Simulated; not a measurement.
# NiWO6Gd2, PBEsol: a self-consistent calculation at fixed positions

Program: an electronic-structure code (development build), plane waves with its own PAW datasets. The cell is a known structure type with other elements put in, at an estimated volume. It was generated, and needn't be a real material.

## Input

Lengths are in Å, energies in eV and positions fractional. Keys for the starting density, mixing and convergence are left out.

```yaml
crystal:
  lattice:
    - [0.0, 3.882159, 3.882159]
    - [3.882159, 0.0, 3.882159]
    - [3.882159, 3.882159, 0.0]
  atoms:
    - { symbol: Ni, position: [0.5, 0.5, 0.5], spin: 2.0 }
    - { symbol: W, position: [0.0, 0.0, 0.0], spin: 1.0 }
    - { symbol: O, position: [0.725, 0.275, 0.275], spin: 0.0 }
    - { symbol: O, position: [0.275, 0.725, 0.275], spin: 0.0 }
    - { symbol: O, position: [0.275, 0.725, 0.725], spin: 0.0 }
    - { symbol: O, position: [0.725, 0.275, 0.725], spin: 0.0 }
    - { symbol: O, position: [0.275, 0.275, 0.725], spin: 0.0 }
    - { symbol: O, position: [0.725, 0.725, 0.275], spin: 0.0 }
    - { symbol: Gd, position: [0.25, 0.25, 0.25], spin: 7.0 }
    - { symbol: Gd, position: [0.75, 0.75, 0.75], spin: 7.0 }
kpoints:
  mp_grid: { grid: [4, 4, 4], shift: [0.0, 0.0, 0.0] }
magnetization:
  spin_polarized: true
  magnetic_field: 282.52
scf:
  occupations: { method: fermi_dirac }
hamiltonian:
  pseudopotentials: { kind: paw }
  xc: pbesol
basis:
  ecutwfc: 420
```

## Result

- Free energy: -37885.7856 eV per cell, -3788.5786 eV per atom (its zero depends on the PAW datasets)
- Energy extrapolated to zero smearing: -37885.6888 eV per cell
- Valence electrons: 104
- k-points at the start of the run: 8
- Spin: collinear
- Total spin moment of the cell: about 10.0 μB

Electrons near each atom are the smooth valence density's integral over a sphere (radii in Å: Ni 1.38, W 1.40, O 0.95, Gd 1.40). The spheres may overlap, only waves up to 11 Å⁻¹ are summed, and the values aren't ionic charges. The spin moments are the program's own, from other spheres that don't overlap.

| Atom | Electrons | Spin moment, μB |
|---|---|---|
| Ni 1 | 20.97 | -1.05 |
| W 2 | 12.53 | -0.99 |
| O 3 | 5.72 | -0.08 |
| O 4 | 5.72 | -0.08 |
| O 5 | 5.72 | -0.08 |
| O 6 | 5.72 | -0.08 |
| O 7 | 5.72 | -0.08 |
| O 8 | 5.72 | -0.08 |
| Gd 9 | 15.58 | 6.67 |
| Gd 10 | 15.58 | 6.67 |

Long-wave Fourier components of the smooth valence density, as its integral over the cell times exp(-iG·r), in electrons:

| h k l | d, Å | Re | Im |
|---|---|---|---|
| 0 0 1 | 4.483 | -10.4 | 0.00 |
| 0 1 0 | 4.483 | -10.4 | 0.00 |
| 1 0 0 | 4.483 | -10.4 | 0.00 |
| 1 1 1 | 4.483 | -10.4 | 0.00 |
| 0 1 1 | 3.882 | 9.66 | 0.00 |
| 1 0 1 | 3.882 | 9.66 | 0.00 |
| 1 1 0 | 3.882 | 9.66 | 0.00 |
| 0 1 -1 | 2.745 | 31.1 | 0.00 |
| 1 0 -1 | 2.745 | 31.1 | 0.00 |
| 1 1 2 | 2.745 | 31.1 | 0.00 |
| 1 2 1 | 2.745 | 31.1 | 0.00 |
| 1 -1 0 | 2.745 | 31.1 | 0.00 |
| 2 1 1 | 2.745 | 31.1 | 0.00 |
| 0 1 2 | 2.341 | -5.46 | 0.00 |

This state isn't known to be the ground state.
